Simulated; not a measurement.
# H2Cr2S4, r2SCAN: a self-consistent calculation at fixed positions

Program: an electronic-structure code (development build), plane waves with its own PAW datasets. The cell is a known structure type with other elements put in, at an estimated volume. It was generated, and needn't be a real material.

## Input

Lengths are in Å, energies in eV and positions fractional. Keys for the starting density, mixing and convergence are left out.

```yaml
crystal:
  lattice:
    - [0.0, 5.80460837, 0.0]
    - [3.35129363, 0.0, 0.0]
    - [0.0, -1.93486641, 6.1260568]
  atoms:
    - { symbol: H, position: [0.0, 0.5, 0.5] }
    - { symbol: H, position: [0.5, 0.0, 0.5] }
    - { symbol: Cr, position: [0.0, 0.0, 0.0] }
    - { symbol: Cr, position: [0.5, 0.5, 0.0] }
    - { symbol: S, position: [0.2662, 0.0, 0.7986] }
    - { symbol: S, position: [0.7662, 0.5, 0.7986] }
    - { symbol: S, position: [0.2338, 0.5, 0.2014] }
    - { symbol: S, position: [0.7338, 0.0, 0.2014] }
kpoints:
  mp_grid: { grid: [3, 5, 3], shift: [0.0, 0.0, 0.5] }
magnetization:
  spin_polarized: true
scf:
  occupations: { method: fermi_dirac, width: 0.0124 }
hamiltonian:
  pseudopotentials: { kind: paw }
  xc: r2scan
basis:
  ecutwfc: 500
```

## Result

- Free energy: -10420.7651 eV per cell, -1302.5956 eV per atom (its zero depends on the PAW datasets)
- Energy extrapolated to zero smearing: -10420.7643 eV per cell
- Valence electrons: 54
- k-points at the start of the run: 15
- Spin: collinear
- Total spin moment of the cell: about 6.0 μB

Electrons near each atom are the smooth valence density's integral over a sphere (radii in Å: H 0.66, Cr 1.40, S 1.32). The spheres may overlap, only waves up to 11 Å⁻¹ are summed, and the values aren't ionic charges. The spin moments are the program's own, from other spheres that don't overlap.

| Atom | Electrons | Spin moment, μB |
|---|---|---|
| H 1 | 0.43 | 0.62 |
| H 2 | 0.43 | 0.62 |
| Cr 3 | 13.90 | 2.46 |
| Cr 4 | 13.90 | 2.46 |
| S 5 | 5.46 | -0.18 |
| S 6 | 5.46 | -0.18 |
| S 7 | 5.46 | -0.18 |
| S 8 | 5.46 | -0.18 |

Long-wave Fourier components of the smooth valence density, as its integral over the cell times exp(-iG·r), in electrons:

| h k l | d, Å | Re | Im |
|---|---|---|---|
| 0 0 1 | 6.126 | 29.0 | 0.00 |
| 0 0 2 | 3.063 | 11.4 | 0.00 |
| 1 1 0 | 2.867 | 16.1 | 0.00 |
| 1 -1 0 | 2.867 | 16.1 | 0.00 |
| 2 0 -1 | 2.867 | 16.1 | 0.00 |
| 1 1 -1 | 2.768 | 9.87 | 0.00 |
| 1 -1 -1 | 2.768 | 9.87 | 0.00 |
| 2 0 0 | 2.768 | 9.89 | 0.00 |
| 1 1 1 | 2.454 | 23.1 | 0.00 |
| 1 -1 1 | 2.454 | 23.1 | 0.00 |
| 2 0 -2 | 2.454 | 23.1 | 0.00 |
| 2 0 1 | 2.278 | 11.5 | 0.00 |
| 1 1 -2 | 2.278 | 11.5 | 0.00 |
| 1 -1 -2 | 2.278 | 11.5 | 0.00 |

This state isn't known to be the ground state.
